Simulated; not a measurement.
# ScSnPd2, r2SCAN: a self-consistent calculation at fixed positions

Program: an electronic-structure code (development build), plane waves with its own PAW datasets. The cell is a known structure type with other elements put in, then strained and with its atoms displaced. It was generated, and needn't be a real material.

## Input

Lengths are in Å, energies in eV and positions fractional. Keys for the starting density, mixing and convergence are left out.

```yaml
crystal:
  lattice:
    - [0.07206, 3.249989, 3.223619]
    - [3.289045, 0.024588, 3.27109]
    - [3.302531, 3.310947, 0.011102]
  atoms:
    - { symbol: Sc, position: [0.50745, 0.508542, 0.471858] }
    - { symbol: Sn, position: [0.033396, 0.991877, 0.997202] }
    - { symbol: Pd, position: [0.248375, 0.220758, 0.264342] }
    - { symbol: Pd, position: [0.759988, 0.732624, 0.754366] }
kpoints:
  mp_grid: { grid: [5, 5, 5], shift: [0.5, 0.5, 0.5] }
magnetization:
  spin_polarized: false
scf:
  occupations: { method: fermi_dirac, width: 0.1388 }
  lower_state_search: "off"
hamiltonian:
  pseudopotentials: { kind: paw }
  xc: r2scan
basis:
  ecutwfc: 500
```

## Result

- Free energy: -22154.1886 eV per cell, -5538.5471 eV per atom (its zero depends on the PAW datasets)
- Energy extrapolated to zero smearing: -22154.1347 eV per cell
- Valence electrons: 61
- k-points at the start of the run: 63
- Spin: not polarised

Electrons near each atom are the smooth valence density's integral over a sphere (radii in Å: Sc 1.40, Sn 1.40, Pd 1.40). The spheres may overlap, only waves up to 11 Å⁻¹ are summed, and the values aren't ionic charges.

| Atom | Electrons |
|---|---|
| Sc 1 | 9.61 |
| Sn 2 | 12.40 |
| Pd 3 | 17.45 |
| Pd 4 | 17.45 |

Long-wave Fourier components of the smooth valence density, as the integral over the cell of the density times exp(-iG·r), in electrons:

| h k l | d, Å | Re | Im |
|---|---|---|---|
| 1 1 1 | 3.801 | 1.00 | -2.02 |
| 0 0 1 | 3.784 | 1.49 | -1.11 |
| 0 1 0 | 3.764 | 3.23 | 1.06 |
| 1 0 0 | 3.691 | 2.98 | -1.67 |
| 1 0 1 | 3.267 | -9.57 | 1.34 |
| 0 1 1 | 3.259 | -9.40 | -0.75 |
| 1 1 0 | 3.241 | -9.30 | -5.05 |
| 1 1 2 | 2.338 | 29.3 | 0.50 |
| 1 2 1 | 2.319 | 28.7 | 3.28 |
| 0 1 -1 | 2.314 | 28.6 | 2.78 |
| 2 1 1 | 2.288 | 28.3 | -1.34 |
| 1 -1 0 | 2.277 | 28.1 | -4.58 |
| 1 0 -1 | 2.277 | 28.2 | -1.85 |
| 1 2 2 | 1.987 | 1.91 | -1.08 |

This state isn't known to be the ground state.
